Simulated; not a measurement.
# TiCo3, RPBE: a self-consistent calculation at fixed positions

Program: an electronic-structure code (development build), plane waves with its own PAW datasets. The cell is a known structure type with other elements put in, at an estimated volume. It was generated, and needn't be a real material.

## Input

Lengths are in Å, energies in eV and positions fractional. Keys for the starting density, mixing and convergence are left out.

```yaml
crystal:
  lattice:
    - [0.0, 3.631355, 0.0]
    - [3.631355, 0.0, 0.0]
    - [1.815677, 1.815677, -3.716621]
  atoms:
    - { symbol: Ti, position: [0.0, 0.0, 0.0] }
    - { symbol: Co, position: [0.5, 0.5, 0.0] }
    - { symbol: Co, position: [0.75, 0.25, 0.5] }
    - { symbol: Co, position: [0.25, 0.75, 0.5] }
kpoints:
  mp_grid: { grid: [6, 6, 5], shift: [0.0, 0.0, 0.0] }
magnetization:
  spin_polarized: false
scf:
  occupations: { method: fermi_dirac }
  lower_state_search: "off"
hamiltonian:
  pseudopotentials: { kind: paw }
  xc: rpbe
basis:
  ecutwfc: 420
```

## Result

- Free energy: -17897.7107 eV per cell, -4474.4277 eV per atom (its zero depends on the PAW datasets)
- Energy extrapolated to zero smearing: -17897.5905 eV per cell
- Valence electrons: 63
- k-points at the start of the run: 55
- Spin: not polarised

Electrons near each atom are the smooth valence density's integral over a sphere (radii in Å: Ti 1.40, Co 1.39). The spheres may overlap, only waves up to 11 Å⁻¹ are summed, and the values aren't ionic charges.

| Atom | Electrons |
|---|---|
| Ti 1 | 11.31 |
| Co 2 | 16.88 |
| Co 3 | 16.88 |
| Co 4 | 16.88 |

Long-wave Fourier components of the smooth valence density, as its integral over the cell times exp(-iG·r), in electrons:

| h k l | d, Å | Re | Im |
|---|---|---|---|
| 0 0 1 | 3.717 | -5.41 | 0.00 |
| 0 1 0 | 3.263 | -5.35 | 0.00 |
| 0 1 1 | 3.263 | -5.35 | 0.00 |
| 1 0 0 | 3.263 | -5.35 | 0.00 |
| 1 0 1 | 3.263 | -5.35 | 0.00 |
| 1 1 1 | 2.568 | -5.15 | 0.00 |
| 1 -1 0 | 2.568 | -5.15 | 0.00 |
| 1 1 0 | 2.113 | 35.0 | 0.00 |
| 1 1 2 | 2.113 | 35.0 | 0.00 |
| 1 -1 1 | 2.113 | 35.0 | 0.00 |
| 1 -1 -1 | 2.113 | 35.0 | 0.00 |
| 0 1 2 | 2.047 | -4.81 | 0.00 |
| 0 1 -1 | 2.047 | -4.81 | 0.00 |
| 1 0 2 | 2.047 | -4.81 | 0.00 |

This state isn't known to be the ground state.
